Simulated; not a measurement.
# SPu, PBEsol +U with spin-orbit coupling: a self-consistent calculation at fixed positions

Program: an electronic-structure code (development build), plane waves with its own PAW datasets. The cell is a known structure type with other elements put in, at an estimated volume. It was generated, and needn't be a real material.

## Input

Lengths are in Å, energies in eV and positions fractional. Keys for the starting density, mixing and convergence are left out.

```yaml
crystal:
  lattice:
    - [0.0, 2.796758, 2.796758]
    - [2.796758, 0.0, 2.796758]
    - [2.796758, 2.796758, 0.0]
  atoms:
    - { symbol: S, position: [0.5, 0.5, 0.5] }
    - { symbol: Pu, position: [0.0, 0.0, 0.0] }
kpoints:
  mp_grid: { grid: [6, 6, 6], shift: [0.0, 0.0, 0.0] }
magnetization:
  noncollinear: true
  spin_orbit: true
scf:
  occupations: { method: fermi_dirac }
hamiltonian:
  pseudopotentials: { kind: paw_fr }
  xc: pbesol
  hubbard:
    projectors: all-electron-ortho-atomic
    sites: [{ species: Pu, l: f, u_eff: 2.6 }]
basis:
  ecutwfc: 420
```

## Result

- Free energy: -15861.6785 eV per cell, -7930.8392 eV per atom (its zero depends on the PAW datasets)
- Energy extrapolated to zero smearing: -15861.6695 eV per cell
- Valence electrons: 22
- k-points at the start of the run: 16
- Spin: spinor wavefunctions, with every site's spin moment under 0.01 μB

Electrons near each atom are the smooth valence density's integral over a sphere (radii in Å: S 1.32, Pu 1.40). The spheres may overlap, only waves up to 11 Å⁻¹ are summed, and the values aren't ionic charges.

| Atom | Electrons |
|---|---|
| S 1 | 5.52 |
| Pu 2 | 13.30 |

Eigenvalues of the Hubbard occupation matrices (spin and orbital together):

- Pu 2 5f: 0.02 0.02 0.02 0.02 0.02 0.02 0.03 0.03 0.86 0.86 0.86 0.86 0.93 0.93

Long-wave Fourier components of the smooth valence density, as the integral over the cell of the density times exp(-iG·r), in electrons:

| h k l | d, Å | Re | Im |
|---|---|---|---|
| 0 0 1 | 3.229 | 5.21 | 0.00 |
| 0 1 0 | 3.229 | 5.21 | 0.00 |
| 1 0 0 | 3.229 | 5.21 | 0.00 |
| 1 1 1 | 3.229 | 5.21 | 0.00 |
| 0 1 1 | 2.797 | 9.07 | 0.00 |
| 1 0 1 | 2.797 | 9.07 | 0.00 |
| 1 1 0 | 2.797 | 9.07 | 0.00 |
| 1 2 1 | 1.978 | 4.18 | 0.00 |
| 2 1 1 | 1.978 | 4.18 | 0.00 |
| 0 1 -1 | 1.978 | 4.18 | 0.00 |
| 1 0 -1 | 1.978 | 4.18 | 0.00 |
| 1 1 2 | 1.978 | 4.18 | 0.00 |
| 1 -1 0 | 1.978 | 4.18 | 0.00 |
| 1 2 2 | 1.687 | 1.87 | 0.00 |

A later search on this cell and these settings reached a state 526 meV per atom lower, so the state above isn't the ground state. An open f shell has many self-consistent states, and a run often ends in a higher one.
